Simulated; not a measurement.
# F6Rb2Mg, a composed functional: a self-consistent calculation at fixed positions

Program: an electronic-structure code (development build), plane waves with its own PAW datasets. The cell is a known structure type with other elements put in, at an estimated volume. It was generated, and needn't be a real material.

## Input

Lengths are in Å, energies in eV and positions fractional. Keys for the starting density, mixing and convergence are left out.

```yaml
crystal:
  lattice:
    - [0.0, 4.31562, 4.31562]
    - [4.31562, 0.0, 4.31562]
    - [4.31562, 4.31562, 0.0]
  atoms:
    - { symbol: F, position: [0.805, 0.195, 0.195] }
    - { symbol: F, position: [0.195, 0.805, 0.195] }
    - { symbol: F, position: [0.195, 0.805, 0.805] }
    - { symbol: F, position: [0.805, 0.195, 0.805] }
    - { symbol: F, position: [0.195, 0.195, 0.805] }
    - { symbol: F, position: [0.805, 0.805, 0.195] }
    - { symbol: Rb, position: [0.25, 0.25, 0.25] }
    - { symbol: Rb, position: [0.75, 0.75, 0.75] }
    - { symbol: Mg, position: [0.0, 0.0, 0.0] }
kpoints:
  mp_grid: { grid: [4, 4, 4], shift: [0.0, 0.0, 0.0] }
magnetization:
  spin_polarized: false
scf:
  occupations: { method: tetrahedron }
  lower_state_search: "off"
hamiltonian:
  pseudopotentials: { kind: paw }
  xc:
    exchange: { pbe: { weight: 1.0, kappa: 1.063, mu: 0.1003 } }
    correlation: { pbe: { weight: 1.0, beta: 0.0405 } }
basis:
  ecutwfc: 420
```

## Result

- Free energy: -13112.7970 eV per cell, -1456.9774 eV per atom (its zero depends on the PAW datasets)
- Valence electrons: 70
- k-points at the start of the run: 8
- Spin: not polarised

Electrons near each atom are the smooth valence density's integral over a sphere (radii in Å: F 0.96, Rb 1.40, Mg 1.40). The spheres may overlap, only waves up to 11 Å⁻¹ are summed, and the values aren't ionic charges.

| Atom | Electrons |
|---|---|
| F 1 | 6.65 |
| F 2 | 6.65 |
| F 3 | 6.65 |
| F 4 | 6.65 |
| F 5 | 6.65 |
| F 6 | 6.65 |
| Rb 7 | 7.45 |
| Rb 8 | 7.45 |
| Mg 9 | 14.88 |

Long-wave Fourier components of the smooth valence density, as its integral over the cell times exp(-iG·r), in electrons:

| h k l | d, Å | Re | Im |
|---|---|---|---|
| 0 0 1 | 4.983 | 21.6 | 0.00 |
| 0 1 0 | 4.983 | 21.6 | 0.00 |
| 1 0 0 | 4.983 | 21.6 | 0.00 |
| 1 1 1 | 4.983 | 21.6 | 0.00 |
| 0 1 1 | 4.316 | 11.8 | 0.00 |
| 1 0 1 | 4.316 | 11.8 | 0.00 |
| 1 1 0 | 4.316 | 11.8 | 0.00 |
| 1 2 1 | 3.052 | 9.83 | 0.00 |
| 2 1 1 | 3.052 | 9.83 | 0.00 |
| 0 1 -1 | 3.052 | 9.83 | 0.00 |
| 1 0 -1 | 3.052 | 9.83 | 0.00 |
| 1 1 2 | 3.052 | 9.83 | 0.00 |
| 1 -1 0 | 3.052 | 9.83 | 0.00 |
| 0 1 2 | 2.602 | 4.90 | 0.00 |

This state isn't known to be the ground state.
